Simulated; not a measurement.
# B8P5Fe19, r2SCAN: a self-consistent calculation at fixed positions

Program: an electronic-structure code (development build), plane waves with its own PAW datasets. The cell is a crystal's, with a point defect. It was generated, and needn't be a real material.

## Input

Lengths are in Å, energies in eV and positions fractional. Keys for the starting density, mixing and convergence are left out.

```yaml
crystal:
  lattice:
    - [-2.724742, 8.369358, 5.202472]
    - [5.50999, 0.015732, 0.007062]
    - [2.756206, 2.825026, -5.24187]
  atoms:
    - { symbol: B, position: [0.433265, 0.360654, 0.441885] }
    - { symbol: B, position: [0.928217, 0.394331, 0.929864] }
    - { symbol: B, position: [0.158278, 0.096477, 0.216321] }
    - { symbol: B, position: [0.684739, 0.121212, 0.694581] }
    - { symbol: B, position: [0.059983, 0.628685, 0.099337] }
    - { symbol: B, position: [0.57418, 0.60418, 0.520243] }
    - { symbol: B, position: [0.291611, 0.835506, 0.336291] }
    - { symbol: B, position: [0.782618, 0.859926, 0.836245] }
    - { symbol: P, position: [0.129597, 0.230798, 0.679723] }
    - { symbol: P, position: [0.605358, 0.18308, 0.168581] }
    - { symbol: P, position: [0.380681, 0.746644, 0.872658] }
    - { symbol: P, position: [0.857528, 0.739666, 0.353017] }
    - { symbol: Fe, position: [0.012365, 0.015744, 0.004184] }
    - { symbol: Fe, position: [0.505474, 0.022309, 0.473749] }
    - { symbol: P, position: [0.248179, 0.507463, 0.281754] }
    - { symbol: Fe, position: [0.743593, 0.4817, 0.792694] }
    - { symbol: Fe, position: [0.397952, 0.311096, 0.091947] }
    - { symbol: Fe, position: [0.884372, 0.289666, 0.611149] }
    - { symbol: Fe, position: [0.141164, 0.398968, 0.884836] }
    - { symbol: Fe, position: [0.655643, 0.480899, 0.396746] }
    - { symbol: Fe, position: [0.229351, 0.994295, 0.925818] }
    - { symbol: Fe, position: [0.730316, 0.937638, 0.46625] }
    - { symbol: Fe, position: [0.491783, 0.815296, 0.239798] }
    - { symbol: Fe, position: [0.983649, 0.866459, 0.676208] }
    - { symbol: Fe, position: [0.326422, 0.530446, 0.619538] }
    - { symbol: Fe, position: [0.824979, 0.491446, 0.155414] }
    - { symbol: Fe, position: [0.106792, 0.664263, 0.360181] }
    - { symbol: Fe, position: [0.610577, 0.663342, 0.865274] }
    - { symbol: Fe, position: [0.007956, 0.210487, 0.30481] }
    - { symbol: Fe, position: [0.541059, 0.229812, 0.819001] }
    - { symbol: Fe, position: [0.248367, 0.996104, 0.5418] }
    - { symbol: Fe, position: [0.7674, 0.024253, 0.065795] }
kpoints:
  mp_grid: { grid: [2, 4, 3], shift: [0.0, 0.5, 0.5] }
magnetization:
  spin_polarized: false
scf:
  occupations: { method: fermi_dirac }
  lower_state_search: "off"
hamiltonian:
  pseudopotentials: { kind: paw }
  xc: r2scan
total_charge: 2
basis:
  ecutwfc: 500
```

## Result

- Free energy: -90299.3259 eV per cell, -2821.8539 eV per atom (its zero depends on the PAW datasets)
- Energy extrapolated to zero smearing: -90298.6481 eV per cell
- Valence electrons: 351
- k-points at the start of the run: 12
- Spin: not polarised

Electrons near each atom are the smooth valence density's integral over a sphere (radii in Å: B 1.15, P 1.39, Fe 1.40). The spheres may overlap, only waves up to 11 Å⁻¹ are summed, and the values aren't ionic charges.

| Atom | Electrons |
|---|---|
| B 1 | 2.91 |
| B 2 | 2.86 |
| B 3 | 3.11 |
| B 4 | 3.11 |
| B 5 | 3.18 |
| B 6 | 3.79 |
| B 7 | 3.40 |
| B 8 | 3.31 |
| P 9 | 6.52 |
| P 10 | 5.94 |
| P 11 | 4.78 |
| P 12 | 5.35 |
| Fe 13 | 16.70 |
| Fe 14 | 16.44 |
| P 15 | 5.39 |
| Fe 16 | 16.76 |
| Fe 17 | 15.89 |
| Fe 18 | 15.96 |
| Fe 19 | 16.66 |
| Fe 20 | 16.73 |
| Fe 21 | 16.37 |
| Fe 22 | 16.38 |
| Fe 23 | 16.65 |
| Fe 24 | 15.89 |
| Fe 25 | 16.37 |
| Fe 26 | 16.15 |
| Fe 27 | 16.92 |
| Fe 28 | 16.45 |
| Fe 29 | 16.14 |
| Fe 30 | 16.26 |
| Fe 31 | 16.08 |
| Fe 32 | 16.29 |

Long-wave Fourier components of the smooth valence density, as its integral over the cell times exp(-iG·r), in electrons:

| h k l | d, Å | Re | Im |
|---|---|---|---|
| 1 0 0 | 9.843 | 1.54 | 16.9 |
| 0 0 1 | 5.942 | -5.09 | 5.56 |
| 1 0 -1 | 5.235 | 3.69 | 0.12 |
| 1 0 1 | 4.951 | 11.3 | 0.41 |
| 2 0 0 | 4.922 | -4.06 | -18.3 |
| 0 1 0 | 4.881 | 10.5 | -14.5 |
| 1 -1 -1 | 4.871 | 12.7 | -26.0 |
| 0 1 1 | 4.822 | 6.04 | -25.2 |
| 1 -1 0 | 4.807 | 9.01 | -5.62 |
| 1 1 0 | 4.039 | 9.36 | -20.8 |
| 2 -1 -1 | 4.018 | 2.03 | -19.8 |
| 1 1 1 | 3.938 | -3.20 | 10.4 |
| 2 -1 0 | 3.915 | 4.40 | 8.46 |
| 2 0 -1 | 3.914 | -6.29 | 14.8 |

This state isn't known to be the ground state.
